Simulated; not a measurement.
# Na2Mn2O8, PBE: a self-consistent calculation at fixed positions

Program: an electronic-structure code (development build), plane waves with its own PAW datasets. The cell is a known structure type with other elements put in, at an estimated volume. It was generated, and needn't be a real material.

## Input

Lengths are in Å, energies in eV and positions fractional. Keys for the starting density, mixing and convergence are left out.

```yaml
crystal:
  lattice:
    - [5.468319, 0.0, 0.0]
    - [0.0, 4.648309, 0.0]
    - [-1.747496, 0.0, 5.186589]
  atoms:
    - { symbol: Na, position: [0.5, 0.5, 0.0] }
    - { symbol: Na, position: [0.5, 0.0, 0.5] }
    - { symbol: Mn, position: [0.0, 0.5, 0.5], spin: 4.5 }
    - { symbol: Mn, position: [0.0, 0.0, 0.0], spin: 4.5 }
    - { symbol: O, position: [0.878, 0.767, 0.66] }
    - { symbol: O, position: [0.122, 0.267, 0.84] }
    - { symbol: O, position: [0.122, 0.233, 0.34] }
    - { symbol: O, position: [0.878, 0.733, 0.16] }
    - { symbol: O, position: [0.304, 0.651, 0.615] }
    - { symbol: O, position: [0.696, 0.151, 0.885] }
    - { symbol: O, position: [0.696, 0.349, 0.385] }
    - { symbol: O, position: [0.304, 0.849, 0.115] }
kpoints:
  mp_grid: { grid: [4, 4, 4], shift: [0.5, 0.0, 0.5] }
magnetization:
  spin_polarized: true
scf:
  occupations: { method: fermi_dirac, width: 0.0499 }
hamiltonian:
  pseudopotentials: { kind: paw }
  xc: pbe
basis:
  ecutwfc: 420
```

## Result

- Free energy: -15300.9249 eV per cell, -1275.0771 eV per atom (its zero depends on the PAW datasets)
- Energy extrapolated to zero smearing: -15300.9203 eV per cell
- Valence electrons: 96
- k-points at the start of the run: 24
- Spin: collinear
- Total spin moment of the cell: about 0.0 μB

Electrons near each atom are the smooth valence density's integral over a sphere (radii in Å: Na 1.40, Mn 1.40, O 0.95). The spheres may overlap, only waves up to 11 Å⁻¹ are summed, and the values aren't ionic charges. The spin moments are the program's own, from other spheres that don't overlap.

| Atom | Electrons | Spin moment, μB |
|---|---|---|
| Na 1 | 8.80 | 0.00 |
| Na 2 | 8.80 | 0.00 |
| Mn 3 | 16.81 | 0.07 |
| Mn 4 | 16.81 | 0.07 |
| O 5 | 5.57 | -0.01 |
| O 6 | 5.57 | -0.01 |
| O 7 | 5.57 | -0.01 |
| O 8 | 5.57 | -0.01 |
| O 9 | 5.55 | -0.03 |
| O 10 | 5.55 | -0.03 |
| O 11 | 5.55 | -0.03 |
| O 12 | 5.55 | -0.03 |

Long-wave Fourier components of the smooth valence density, as the integral over the cell of the density times exp(-iG·r), in electrons:

| h k l | d, Å | Re | Im |
|---|---|---|---|
| 1 0 0 | 5.182 | 18.1 | 0.00 |
| 0 1 1 | 3.462 | 15.1 | 0.00 |
| 0 1 -1 | 3.462 | 15.1 | 0.00 |
| 1 1 0 | 3.460 | 1.47 | 0.00 |
| 1 -1 0 | 3.460 | -1.47 | 0.00 |
| 1 1 -1 | 3.212 | 39.1 | 0.00 |
| 1 -1 -1 | 3.212 | 39.1 | 0.00 |
| 1 0 -2 | 2.688 | 5.40 | 0.00 |
| 1 1 1 | 2.631 | 21.4 | 0.00 |
| 1 -1 1 | 2.631 | 21.4 | 0.00 |
| 0 0 2 | 2.593 | 26.2 | 0.00 |
| 2 0 0 | 2.591 | 19.1 | 0.00 |
| 1 1 -2 | 2.327 | 0.04 | 0.00 |
| 1 -1 -2 | 2.327 | -0.04 | 0.00 |

This state isn't known to be the ground state.
